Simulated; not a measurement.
# Ge4La2Ag2, r2SCAN0: a self-consistent calculation at fixed positions

Program: an electronic-structure code (development build), plane waves with its own PAW datasets. The cell is a known structure type with other elements put in, at an estimated volume. It was generated, and needn't be a real material.

## Input

Lengths are in Å, energies in eV and positions fractional. Keys for the starting density, mixing and convergence are left out.

```yaml
crystal:
  lattice:
    - [4.266753, 0.0, 0.0]
    - [0.0, 4.266753, 0.0]
    - [0.0, 0.0, 9.170334]
  atoms:
    - { symbol: Ge, position: [0.25, 0.25, 0.818] }
    - { symbol: Ge, position: [0.75, 0.75, 0.182] }
    - { symbol: La, position: [0.75, 0.75, 0.7622] }
    - { symbol: La, position: [0.25, 0.25, 0.2378] }
    - { symbol: Ge, position: [0.75, 0.25, 0.5] }
    - { symbol: Ge, position: [0.25, 0.75, 0.5] }
    - { symbol: Ag, position: [0.75, 0.25, 0.0] }
    - { symbol: Ag, position: [0.25, 0.75, 0.0] }
kpoints:
  mp_grid: { grid: [3, 3, 1], shift: [0, 0, 0] }
magnetization:
  spin_polarized: false
scf:
  occupations: { method: fermi_dirac, width: 0.1495 }
hamiltonian:
  pseudopotentials: { kind: paw }
  xc: r2scan0
basis:
  ecutwfc: 500
```

## Result

The hybrid ran on the mesh above. Its free energy and density were then corrected to a 4×4×2 mesh, by adding the change that an r2SCAN run showed between the two meshes.

- Free energy: -44945.6468 eV per cell, -5618.2058 eV per atom (its zero depends on the PAW datasets)
- Valence electrons: 116
- k-points at the start of the run: 3
- Spin: not polarised

Electrons near each atom are the smooth valence density's integral over a sphere (radii in Å: Ge 1.40, La 1.40, Ag 1.40). The spheres may overlap, only waves up to 11 Å⁻¹ are summed, and the values aren't ionic charges.

| Atom | Electrons |
|---|---|
| Ge 1 | 13.06 |
| Ge 2 | 13.06 |
| La 3 | 8.33 |
| La 4 | 8.33 |
| Ge 5 | 12.70 |
| Ge 6 | 12.70 |
| Ag 7 | 18.37 |
| Ag 8 | 18.37 |

Long-wave Fourier components of the smooth valence density, as its integral over the cell times exp(-iG·r), in electrons:

| h k l | d, Å | Re | Im |
|---|---|---|---|
| 0 0 1 | 9.170 | 22.1 | 0.00 |
| 0 0 2 | 4.585 | 25.8 | 0.00 |
| 0 1 1 | 3.869 | 8.71 | 0.00 |
| 0 1 -1 | 3.869 | -8.71 | 0.00 |
| 1 0 1 | 3.869 | 8.71 | 0.00 |
| 1 0 -1 | 3.869 | -8.71 | 0.00 |
| 0 1 2 | 3.124 | 13.6 | 0.00 |
| 0 1 -2 | 3.124 | -13.6 | 0.00 |
| 1 0 2 | 3.124 | 13.6 | 0.00 |
| 1 0 -2 | 3.124 | -13.6 | 0.00 |
| 0 0 3 | 3.057 | -14.5 | 0.00 |
| 1 1 0 | 3.017 | 17.5 | 0.00 |
| 1 -1 0 | 3.017 | -17.5 | 0.00 |
| 1 1 1 | 2.866 | -2.63 | 0.00 |

This state isn't known to be the ground state.
